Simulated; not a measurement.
# Ce4Hg2, a composed functional: a self-consistent calculation at fixed positions

Program: an electronic-structure code (development build), plane waves with its own PAW datasets. The cell is a known structure type with other elements put in, at an estimated volume. It was generated, and needn't be a real material.

## Input

Lengths are in Å, energies in eV and positions fractional. Keys for the starting density, mixing and convergence are left out.

```yaml
crystal:
  lattice:
    - [4.071285, 0.0, 0.0]
    - [0.0, 4.071285, 0.0]
    - [0.0, 0.0, 11.622906]
  atoms:
    - { symbol: Ce, position: [0.0, 0.5, 0.139] }
    - { symbol: Ce, position: [0.0, 0.5, 0.639] }
    - { symbol: Ce, position: [0.5, 0.0, 0.361] }
    - { symbol: Ce, position: [0.5, 0.0, 0.861] }
    - { symbol: Hg, position: [0.0, 0.0, 0.0] }
    - { symbol: Hg, position: [0.5, 0.5, 0.5] }
kpoints:
  mp_grid: { grid: [5, 5, 2], shift: [0.5, 0.5, 0.5] }
magnetization:
  spin_polarized: false
scf:
  occupations: { method: fermi_dirac, width: 0.0658 }
  lower_state_search: "off"
hamiltonian:
  pseudopotentials: { kind: paw }
  xc:
    exchange: { pbe: { weight: 1.0, kappa: 0.63, mu: 0.1649 } }
    correlation: lyp
basis:
  ecutwfc: 420
```

## Result

- Free energy: -53438.0415 eV per cell, -8906.3403 eV per atom (its zero depends on the PAW datasets)
- Energy extrapolated to zero smearing: -53437.8108 eV per cell
- Valence electrons: 88
- k-points at the start of the run: 6
- Spin: not polarised

Electrons near each atom are the smooth valence density's integral over a sphere (radii in Å: Ce 1.40, Hg 1.40). The spheres may overlap, only waves up to 11 Å⁻¹ are summed, and the values aren't ionic charges.

| Atom | Electrons |
|---|---|
| Ce 1 | 9.52 |
| Ce 2 | 9.52 |
| Ce 3 | 9.52 |
| Ce 4 | 9.52 |
| Hg 5 | 19.21 |
| Hg 6 | 19.21 |

Long-wave Fourier components of the smooth valence density, as its integral over the cell times exp(-iG·r), in electrons:

| h k l | d, Å | Re | Im |
|---|---|---|---|
| 0 0 2 | 5.811 | 28.7 | 0.00 |
| 0 1 1 | 3.842 | 29.7 | 0.00 |
| 0 1 -1 | 3.842 | 29.7 | 0.00 |
| 1 0 1 | 3.842 | 29.7 | 0.00 |
| 1 0 -1 | 3.842 | 29.7 | 0.00 |
| 0 1 2 | 3.334 | 0.00 | 21.1 |
| 0 1 -2 | 3.334 | 0.00 | -21.1 |
| 1 0 2 | 3.334 | 0.00 | -21.1 |
| 1 0 -2 | 3.334 | 0.00 | 21.1 |
| 0 0 4 | 2.906 | 7.83 | 0.00 |
| 1 1 0 | 2.879 | 6.98 | 0.00 |
| 1 -1 0 | 2.879 | 6.98 | 0.00 |
| 0 1 3 | 2.807 | 23.4 | 0.00 |
| 0 1 -3 | 2.807 | 23.4 | 0.00 |

This state isn't known to be the ground state.
